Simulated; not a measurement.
# Se4Sb2Tl2, PBE: a self-consistent calculation at fixed positions

Program: an electronic-structure code (development build), plane waves with its own PAW datasets. The cell is strained, with displaced atoms. It was generated, and needn't be a real material.

## Input

Lengths are in Å, energies in eV and positions fractional. Keys for the starting density, mixing and convergence are left out.

```yaml
crystal:
  lattice:
    - [4.193541, -0.028991, -0.035987]
    - [-0.03121, 4.540766, -0.012412]
    - [-0.103312, -0.0331, 11.950252]
  atoms:
    - { symbol: Se, position: [0.978232, 0.488865, 0.288437] }
    - { symbol: Se, position: [0.49981, 0.53654, 0.765163] }
    - { symbol: Se, position: [0.98977, 0.509468, 0.736948] }
    - { symbol: Se, position: [0.516618, 0.525769, 0.240315] }
    - { symbol: Sb, position: [0.994535, 0.976472, 0.006332] }
    - { symbol: Sb, position: [0.501754, 0.988173, 0.507712] }
    - { symbol: Tl, position: [0.453897, 0.483462, 0.012551] }
    - { symbol: Tl, position: [0.019494, 0.486386, 0.514007] }
kpoints:
  mp_grid: { grid: [4, 4, 2], shift: [0.5, 0.5, 0.5] }
magnetization:
  spin_polarized: false
scf:
  occupations: { method: fermi_dirac }
  lower_state_search: "off"
hamiltonian:
  pseudopotentials: { kind: paw }
  xc: pbe
basis:
  ecutwfc: 420
```

## Result

- Free energy: -57726.5261 eV per cell, -7215.8158 eV per atom (its zero depends on the PAW datasets)
- Energy extrapolated to zero smearing: -57726.4140 eV per cell
- Valence electrons: 120
- k-points at the start of the run: 16
- Spin: not polarised

Electrons near each atom are the smooth valence density's integral over a sphere (radii in Å: Se 1.40, Sb 1.40, Tl 1.40). The spheres may overlap, only waves up to 11 Å⁻¹ are summed, and the values aren't ionic charges.

| Atom | Electrons |
|---|---|
| Se 1 | 15.52 |
| Se 2 | 15.53 |
| Se 3 | 15.59 |
| Se 4 | 15.51 |
| Sb 5 | 12.95 |
| Sb 6 | 12.95 |
| Tl 7 | 11.31 |
| Tl 8 | 11.37 |

Long-wave Fourier components of the smooth valence density, as its integral over the cell times exp(-iG·r), in electrons:

| h k l | d, Å | Re | Im |
|---|---|---|---|
| 0 0 1 | 11.949 | -2.54 | 0.61 |
| 0 0 2 | 5.974 | -8.12 | -0.56 |
| 0 1 0 | 4.540 | -48.4 | 5.75 |
| 0 1 -1 | 4.252 | 4.57 | 1.38 |
| 0 1 1 | 4.236 | -0.37 | 1.02 |
| 1 0 0 | 4.193 | 0.21 | 0.66 |
| 0 0 3 | 3.983 | 5.66 | -1.98 |
| 1 0 -1 | 3.978 | -3.68 | -2.43 |
| 1 0 1 | 3.935 | 0.51 | -0.72 |
| 0 1 -2 | 3.625 | 49.6 | -0.42 |
| 0 1 2 | 3.605 | 49.8 | -7.30 |
| 1 0 -2 | 3.460 | 2.48 | -8.83 |
| 1 0 2 | 3.404 | 0.56 | -3.35 |
| 1 -1 0 | 3.102 | -0.18 | 3.55 |

This state isn't known to be the ground state.
